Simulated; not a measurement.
# TaGe2, r2SCAN with spin-orbit coupling: a self-consistent calculation at fixed positions

Program: an electronic-structure code (development build), plane waves with its own PAW datasets. The cell is a known structure type with other elements put in, then strained and with its atoms displaced. It was generated, and needn't be a real material.

## Input

Lengths are in Å, energies in eV and positions fractional. Keys for the starting density, mixing and convergence are left out.

```yaml
crystal:
  lattice:
    - [3.586823, 0.037842, 0.043668]
    - [-1.760639, 3.262687, -0.118843]
    - [0.05898, -0.151295, 5.020758]
  atoms:
    - { symbol: Ta, position: [0.990487, 0.00079, 0.004086] }
    - { symbol: Ge, position: [0.33559, 0.65629, 0.39855] }
    - { symbol: Ge, position: [0.6739, 0.321423, 0.610155] }
kpoints:
  mp_grid: { grid: [6, 6, 4], shift: [0.5, 0.0, 0.5] }
magnetization:
  noncollinear: true
  spin_orbit: true
scf:
  occupations: { method: fermi_dirac }
hamiltonian:
  pseudopotentials: { kind: paw_fr }
  xc: r2scan
basis:
  ecutwfc: 500
```

## Result

- Free energy: -18518.0543 eV per cell, -6172.6848 eV per atom (its zero depends on the PAW datasets)
- Energy extrapolated to zero smearing: -18518.0027 eV per cell
- Valence electrons: 41
- k-points at the start of the run: 72
- Spin: spinor wavefunctions, with every site's spin moment under 0.01 μB

Electrons near each atom are the smooth valence density's integral over a sphere (radii in Å: Ta 1.40, Ge 1.40). The spheres may overlap, only waves up to 11 Å⁻¹ are summed, and the values aren't ionic charges.

| Atom | Electrons |
|---|---|
| Ta 1 | 10.79 |
| Ge 2 | 13.25 |
| Ge 3 | 13.25 |

Long-wave Fourier components of the smooth valence density, as its integral over the cell times exp(-iG·r), in electrons:

| h k l | d, Å | Re | Im |
|---|---|---|---|
| 0 0 1 | 5.013 | -8.98 | 0.26 |
| 0 1 0 | 3.277 | -2.93 | -0.76 |
| 1 0 0 | 3.175 | -2.83 | 0.71 |
| 1 -1 0 | 3.117 | -3.44 | 1.48 |
| 0 1 -1 | 2.821 | 3.26 | -0.15 |
| 1 -1 1 | 2.709 | 22.5 | -1.94 |
| 1 0 -1 | 2.691 | 22.3 | 0.43 |
| 1 0 1 | 2.673 | 2.73 | 0.36 |
| 0 1 1 | 2.670 | 22.3 | 0.55 |
| 1 -1 -1 | 2.590 | 3.16 | 0.66 |
| 0 0 2 | 2.506 | 9.21 | -0.49 |
| 0 1 -2 | 2.051 | 14.3 | 1.51 |
| 1 -1 2 | 2.003 | -10.4 | 2.15 |
| 1 0 -2 | 1.974 | -10.6 | 0.00 |

This state isn't known to be the ground state.
